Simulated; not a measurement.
# Br2Au2, r2SCAN: a self-consistent calculation at fixed positions

Program: an electronic-structure code (development build), plane waves with its own PAW datasets. The cell is a known structure type with other elements put in, then strained and with its atoms displaced. It was generated, and needn't be a real material.

## Input

Lengths are in Å, energies in eV and positions fractional. Keys for the starting density, mixing and convergence are left out.

```yaml
crystal:
  lattice:
    - [3.944361, 0.07268, 0.113232]
    - [1.86956, -5.841861, 0.211103]
    - [-0.137843, 0.133195, -4.897833]
  atoms:
    - { symbol: Br, position: [0.133811, 0.710377, 0.751618] }
    - { symbol: Br, position: [0.874134, 0.272358, 0.25509] }
    - { symbol: Au, position: [0.418239, 0.166201, 0.770287] }
    - { symbol: Au, position: [0.586748, 0.825747, 0.246469] }
kpoints:
  mp_grid: { grid: [5, 3, 4], shift: [0.0, 0.0, 0.0] }
magnetization:
  spin_polarized: false
scf:
  occupations: { method: tetrahedron }
  lower_state_search: "off"
hamiltonian:
  pseudopotentials: { kind: paw }
  xc: r2scan
basis:
  ecutwfc: 500
```

## Result

- Free energy: -31911.2333 eV per cell, -7977.8083 eV per atom (its zero depends on the PAW datasets)
- Valence electrons: 52
- k-points at the start of the run: 31
- Spin: not polarised

Electrons near each atom are the smooth valence density's integral over a sphere (radii in Å: Br 1.40, Au 1.40). The spheres may overlap, only waves up to 11 Å⁻¹ are summed, and the values aren't ionic charges.

| Atom | Electrons |
|---|---|
| Br 1 | 5.92 |
| Br 2 | 5.92 |
| Au 3 | 17.49 |
| Au 4 | 17.48 |

Long-wave Fourier components of the smooth valence density, as its integral over the cell times exp(-iG·r), in electrons:

| h k l | d, Å | Re | Im |
|---|---|---|---|
| 0 1 0 | 5.869 | 13.7 | 0.29 |
| 0 0 1 | 4.886 | 2.22 | -0.12 |
| 0 1 -1 | 3.861 | -15.4 | -1.22 |
| 1 0 0 | 3.777 | -18.4 | 0.24 |
| 1 1 0 | 3.691 | -18.9 | -0.09 |
| 0 1 1 | 3.658 | 17.2 | -0.93 |
| 1 1 -1 | 3.053 | 15.3 | 0.90 |
| 1 0 -1 | 3.045 | -17.7 | -0.48 |
| 1 0 1 | 2.934 | 14.0 | -0.87 |
| 0 2 0 | 2.934 | -17.3 | -1.16 |
| 1 1 1 | 2.848 | -17.1 | 0.52 |
| 1 -1 0 | 2.830 | -3.64 | 0.31 |
| 1 2 0 | 2.724 | -3.37 | -0.32 |
| 0 2 -1 | 2.579 | -19.3 | -2.03 |

This state isn't known to be the ground state.
